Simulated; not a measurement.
# Se2Ta2O6, r2SCAN: a self-consistent calculation at fixed positions

Program: an electronic-structure code (development build), plane waves with its own PAW datasets. The cell is a known structure type with other elements put in, then strained and with its atoms displaced. It was generated, and needn't be a real material.

## Input

Lengths are in Å, energies in eV and positions fractional. Keys for the starting density, mixing and convergence are left out.

```yaml
crystal:
  lattice:
    - [5.518315, 0.00152, -0.003135]
    - [-2.757841, 4.773321, 0.001015]
    - [-0.003769, -3.183306, 5.08565]
  atoms:
    - { symbol: Se, position: [0.377422, 0.672908, 0.042545] }
    - { symbol: Se, position: [0.667996, 0.348395, 0.941694] }
    - { symbol: Ta, position: [0.13308, 0.243599, 0.443283] }
    - { symbol: Ta, position: [0.880656, 0.717473, 0.596774] }
    - { symbol: O, position: [0.510496, 0.447977, 0.750658] }
    - { symbol: O, position: [0.278598, 0.831197, 0.794362] }
    - { symbol: O, position: [0.945883, 0.191052, 0.727171] }
    - { symbol: O, position: [0.410137, 0.458828, 0.253008] }
    - { symbol: O, position: [0.799651, 0.226775, 0.322761] }
    - { symbol: O, position: [0.03881, 0.817701, 0.28758] }
kpoints:
  mp_grid: { grid: [4, 5, 4], shift: [0.0, 0.5, 0.5] }
magnetization:
  spin_polarized: false
scf:
  occupations: { method: fermi_dirac }
  lower_state_search: "off"
hamiltonian:
  pseudopotentials: { kind: paw }
  xc: r2scan
basis:
  ecutwfc: 500
```

## Result

- Free energy: -34249.0616 eV per cell, -3424.9062 eV per atom (its zero depends on the PAW datasets)
- Energy extrapolated to zero smearing: -34248.9644 eV per cell
- Valence electrons: 94
- k-points at the start of the run: 40
- Spin: not polarised

Electrons near each atom are the smooth valence density's integral over a sphere (radii in Å: Se 1.40, Ta 1.40, O 0.95). The spheres may overlap, only waves up to 11 Å⁻¹ are summed, and the values aren't ionic charges.

| Atom | Electrons |
|---|---|
| Se 1 | 14.94 |
| Se 2 | 15.10 |
| Ta 3 | 11.75 |
| Ta 4 | 10.92 |
| O 5 | 5.77 |
| O 6 | 5.59 |
| O 7 | 5.68 |
| O 8 | 5.61 |
| O 9 | 5.71 |
| O 10 | 5.77 |

Long-wave Fourier components of the smooth valence density, as its integral over the cell times exp(-iG·r), in electrons:

| h k l | d, Å | Re | Im |
|---|---|---|---|
| 0 0 1 | 5.085 | 5.59 | 3.73 |
| 1 -1 0 | 4.559 | 3.63 | -0.91 |
| 1 0 0 | 4.559 | -1.92 | -0.42 |
| 0 1 -1 | 4.556 | -11.6 | 6.16 |
| 1 0 -1 | 4.052 | -19.2 | 0.69 |
| 1 -1 1 | 4.047 | -7.25 | -1.46 |
| 0 1 0 | 4.046 | -17.0 | -2.96 |
| 1 -1 -1 | 2.982 | -22.5 | 2.55 |
| 0 1 -2 | 2.980 | -25.3 | -0.21 |
| 1 0 1 | 2.979 | -29.2 | -1.85 |
| 2 -1 0 | 2.759 | 18.7 | -7.11 |
| 1 1 -1 | 2.758 | 17.8 | -4.28 |
| 1 -2 1 | 2.756 | 17.2 | -1.57 |
| 1 0 -2 | 2.573 | -2.29 | 0.83 |

This state isn't known to be the ground state.
